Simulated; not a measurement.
# P4Zn2Si2S8, PBE: a self-consistent calculation at fixed positions

Program: an electronic-structure code (development build), plane waves with its own PAW datasets. The cell is a known structure type with other elements put in, then strained and with its atoms displaced. It was generated, and needn't be a real material.

## Input

Lengths are in Å, energies in eV and positions fractional. Keys for the starting density, mixing and convergence are left out.

```yaml
crystal:
  lattice:
    - [7.571642, 0.014058, -0.086604]
    - [0.012098, 6.377727, -0.014358]
    - [-0.07149, -0.013773, 6.122326]
  atoms:
    - { symbol: P, position: [0.248185, 0.160621, 0.32222] }
    - { symbol: P, position: [0.2664, 0.814111, 0.822795] }
    - { symbol: P, position: [0.749136, 0.174161, 0.30582] }
    - { symbol: P, position: [0.758476, 0.816433, 0.801679] }
    - { symbol: Zn, position: [0.00754, 0.342807, 0.817485] }
    - { symbol: Zn, position: [0.477264, 0.623473, 0.328052] }
    - { symbol: Si, position: [0.010251, 0.684806, 0.355421] }
    - { symbol: Si, position: [0.491849, 0.315068, 0.833786] }
    - { symbol: S, position: [0.994949, 0.357185, 0.475324] }
    - { symbol: S, position: [0.506938, 0.611641, 0.004127] }
    - { symbol: S, position: [0.999728, 0.653571, 0.003012] }
    - { symbol: S, position: [0.477032, 0.312619, 0.500651] }
    - { symbol: S, position: [0.273666, 0.18024, 0.960004] }
    - { symbol: S, position: [0.224026, 0.842906, 0.464655] }
    - { symbol: S, position: [0.749507, 0.1945, 0.957891] }
    - { symbol: S, position: [0.753283, 0.80494, 0.475086] }
kpoints:
  mp_grid: { grid: [3, 3, 3], shift: [0.5, 0.5, 0.0] }
magnetization:
  spin_polarized: false
scf:
  occupations: { method: cold, width: 0.0231 }
  lower_state_search: "off"
hamiltonian:
  pseudopotentials: { kind: paw }
  xc: pbe
basis:
  ecutwfc: 420
```

## Result

- Free energy: -18140.5163 eV per cell, -1133.7823 eV per atom (its zero depends on the PAW datasets)
- Energy extrapolated to zero smearing: -18140.5161 eV per cell
- Valence electrons: 100
- k-points at the start of the run: 14
- Spin: not polarised

Electrons near each atom are the smooth valence density's integral over a sphere (radii in Å: P 1.39, Zn 1.40, Si 1.40, S 1.32). The spheres may overlap, only waves up to 11 Å⁻¹ are summed, and the values aren't ionic charges.

| Atom | Electrons |
|---|---|
| P 1 | 4.70 |
| P 2 | 4.39 |
| P 3 | 4.50 |
| P 4 | 4.67 |
| Zn 5 | 11.67 |
| Zn 6 | 11.70 |
| Si 7 | 4.05 |
| Si 8 | 4.28 |
| S 9 | 5.58 |
| S 10 | 5.68 |
| S 11 | 5.49 |
| S 12 | 5.67 |
| S 13 | 5.64 |
| S 14 | 5.74 |
| S 15 | 5.55 |
| S 16 | 5.63 |

Long-wave Fourier components of the smooth valence density, as its integral over the cell times exp(-iG·r), in electrons:

| h k l | d, Å | Re | Im |
|---|---|---|---|
| 1 0 0 | 7.570 | 0.13 | -2.65 |
| 0 1 0 | 6.378 | -12.5 | -2.56 |
| 0 0 1 | 6.121 | -1.07 | 0.30 |
| 1 1 0 | 4.886 | 1.32 | -8.72 |
| 1 -1 0 | 4.869 | 1.62 | 8.79 |
| 1 0 -1 | 4.814 | 5.95 | -12.0 |
| 1 0 1 | 4.707 | 3.66 | 14.0 |
| 0 1 -1 | 4.426 | -10.6 | -7.29 |
| 0 1 1 | 4.406 | 8.64 | -4.76 |
| 1 1 -1 | 3.853 | -3.95 | 10.7 |
| 1 -1 -1 | 3.832 | -3.37 | 7.86 |
| 1 -1 1 | 3.789 | -4.86 | -7.39 |
| 1 1 1 | 3.785 | -1.78 | -11.5 |
| 2 0 0 | 3.785 | 11.7 | 3.36 |

This state isn't known to be the ground state.
